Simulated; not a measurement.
# Pt3Gd, a composed functional: a self-consistent calculation at fixed positions

Program: an electronic-structure code (development build), plane waves with its own PAW datasets. The cell is strained, with displaced atoms. It was generated, and needn't be a real material.

## Input

Lengths are in Å, energies in eV and positions fractional. Keys for the starting density, mixing and convergence are left out.

```yaml
crystal:
  lattice:
    - [4.093811, -0.027024, 0.04646]
    - [-0.027024, 4.307518, -0.062045]
    - [0.04646, -0.062045, 4.088576]
  atoms:
    - { symbol: Pt, position: [0.961221, 0.522322, 0.529471], spin: 0.0 }
    - { symbol: Pt, position: [0.508532, 0.01471, 0.512649], spin: 0.0 }
    - { symbol: Pt, position: [0.499918, 0.490356, 0.009907], spin: 0.0 }
    - { symbol: Gd, position: [0.002922, 0.989985, 0.995894], spin: 7.0 }
kpoints:
  mp_grid: { grid: [5, 4, 5], shift: [0, 0, 0] }
magnetization:
  spin_polarized: true
scf:
  occupations: { method: fermi_dirac, width: 0.0211 }
hamiltonian:
  pseudopotentials: { kind: paw }
  xc: { exchange: pbesol, correlation: pbesol, exx: { coeff: 0.388 } }
basis:
  ecutwfc: 420
```

## Result

- Free energy: -46607.4859 eV per cell, -11651.8715 eV per atom (its zero depends on the PAW datasets)
- Energy extrapolated to zero smearing: -46607.4857 eV per cell
- Valence electrons: 72
- k-points at the start of the run: 51
- Spin: collinear
- Total spin moment of the cell: about 7.0 μB

Electrons near each atom are the smooth valence density's integral over a sphere (radii in Å: Pt 1.40, Gd 1.40). The spheres may overlap, only waves up to 11 Å⁻¹ are summed, and the values aren't ionic charges. The spin moments are the program's own, from other spheres that don't overlap.

| Atom | Electrons | Spin moment, μB |
|---|---|---|
| Pt 1 | 17.05 | -0.07 |
| Pt 2 | 17.04 | -0.06 |
| Pt 3 | 17.03 | -0.02 |
| Gd 4 | 15.82 | 7.02 |

Long-wave Fourier components of the smooth valence density, as the integral over the cell of the density times exp(-iG·r), in electrons:

| h k l | d, Å | Re | Im |
|---|---|---|---|
| 0 1 0 | 4.306 | -0.65 | 0.67 |
| 1 0 0 | 4.093 | -1.09 | 3.77 |
| 0 0 1 | 4.087 | -0.47 | 3.10 |
| 0 1 -1 | 3.009 | -0.47 | -0.34 |
| 1 -1 0 | 2.985 | 0.21 | -5.98 |
| 1 1 0 | 2.948 | -0.38 | 1.60 |
| 1 0 1 | 2.925 | -0.56 | -1.28 |
| 0 1 1 | 2.922 | -0.96 | -0.68 |
| 1 0 -1 | 2.860 | 0.47 | -5.16 |
| 1 -1 1 | 2.454 | 34.3 | -0.18 |
| 1 1 -1 | 2.396 | 33.1 | 3.03 |
| 1 1 1 | 2.386 | 33.1 | -2.02 |
| 1 -1 -1 | 2.369 | 31.6 | 4.61 |
| 0 2 0 | 2.153 | 28.4 | -1.57 |

This state isn't known to be the ground state.
